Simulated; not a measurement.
# FeO3Ba, a composed functional: a self-consistent calculation at fixed positions

Program: an electronic-structure code (development build), plane waves with its own PAW datasets. The cell is strained, with displaced atoms. It was generated, and needn't be a real material.

## Input

Lengths are in Å, energies in eV and positions fractional. Keys for the starting density, mixing and convergence are left out.

```yaml
crystal:
  lattice:
    - [4.036266, 0.034677, 0.026141]
    - [0.034677, 4.166466, 0.130473]
    - [0.026141, 0.130473, 4.094809]
  atoms:
    - { symbol: Fe, position: [0.472427, 0.499511, 0.492308], spin: 4.0 }
    - { symbol: O, position: [0.491067, 0.534295, 0.008261] }
    - { symbol: O, position: [0.004647, 0.513629, 0.516902] }
    - { symbol: O, position: [0.504815, 0.989388, 0.503124] }
    - { symbol: Ba, position: [0.006504, 0.003418, 0.989366] }
kpoints:
  mp_grid: { grid: [3, 3, 3], shift: [0, 0, 0] }
magnetization:
  spin_polarized: true
scf:
  occupations: { method: fermi_dirac, width: 0.0211 }
hamiltonian:
  pseudopotentials: { kind: paw }
  xc: { preset: r2scan0, exx: 0.111 }
basis:
  ecutwfc: 500
```

## Result

The hybrid ran on the mesh above. Its free energy and density were then corrected to a 5×4×5 mesh, by adding the change that an r2SCAN run showed between the two meshes.

- Free energy: -12157.0529 eV per cell, -2431.4106 eV per atom (its zero depends on the PAW datasets)
- Valence electrons: 44
- k-points at the start of the run: 14
- Spin: collinear
- Total spin moment of the cell: about 4.1 μB

Electrons near each atom are the smooth valence density's integral over a sphere (radii in Å: Fe 1.40, O 0.95, Ba 1.40). The spheres may overlap, only waves up to 11 Å⁻¹ are summed, and the values aren't ionic charges. The spin moments are the program's own, from other spheres that don't overlap.

| Atom | Electrons | Spin moment, μB |
|---|---|---|
| Fe 1 | 15.59 | 3.54 |
| O 2 | 5.63 | 0.02 |
| O 3 | 5.65 | 0.07 |
| O 4 | 5.61 | 0.00 |
| Ba 5 | 7.37 | 0.00 |

Long-wave Fourier components of the smooth valence density, as the integral over the cell of the density times exp(-iG·r), in electrons:

| h k l | d, Å | Re | Im |
|---|---|---|---|
| 0 1 0 | 4.160 | -12.5 | 1.78 |
| 0 0 1 | 4.088 | -12.5 | 0.11 |
| 1 0 0 | 4.036 | -12.4 | -2.71 |
| 0 1 1 | 3.012 | 10.1 | 0.87 |
| 1 1 0 | 2.920 | 9.50 | 1.38 |
| 1 0 1 | 2.890 | 9.37 | 2.88 |
| 1 -1 0 | 2.873 | 9.25 | 3.16 |
| 1 0 -1 | 2.855 | 9.42 | 0.16 |
| 0 1 -1 | 2.828 | 9.43 | -0.35 |
| 1 1 1 | 2.438 | 3.88 | -3.78 |
| 1 -1 -1 | 2.390 | 3.41 | 0.16 |
| 1 1 -1 | 2.319 | 3.30 | -1.66 |
| 1 -1 1 | 2.313 | 3.34 | -1.80 |
| 0 2 0 | 2.080 | 18.9 | -1.42 |

This state isn't known to be the ground state. The atoms' spin moments are those before the correction to the finer mesh. A hybrid can settle in a wrong state on a partly filled d or f shell, so these values are doubtful.
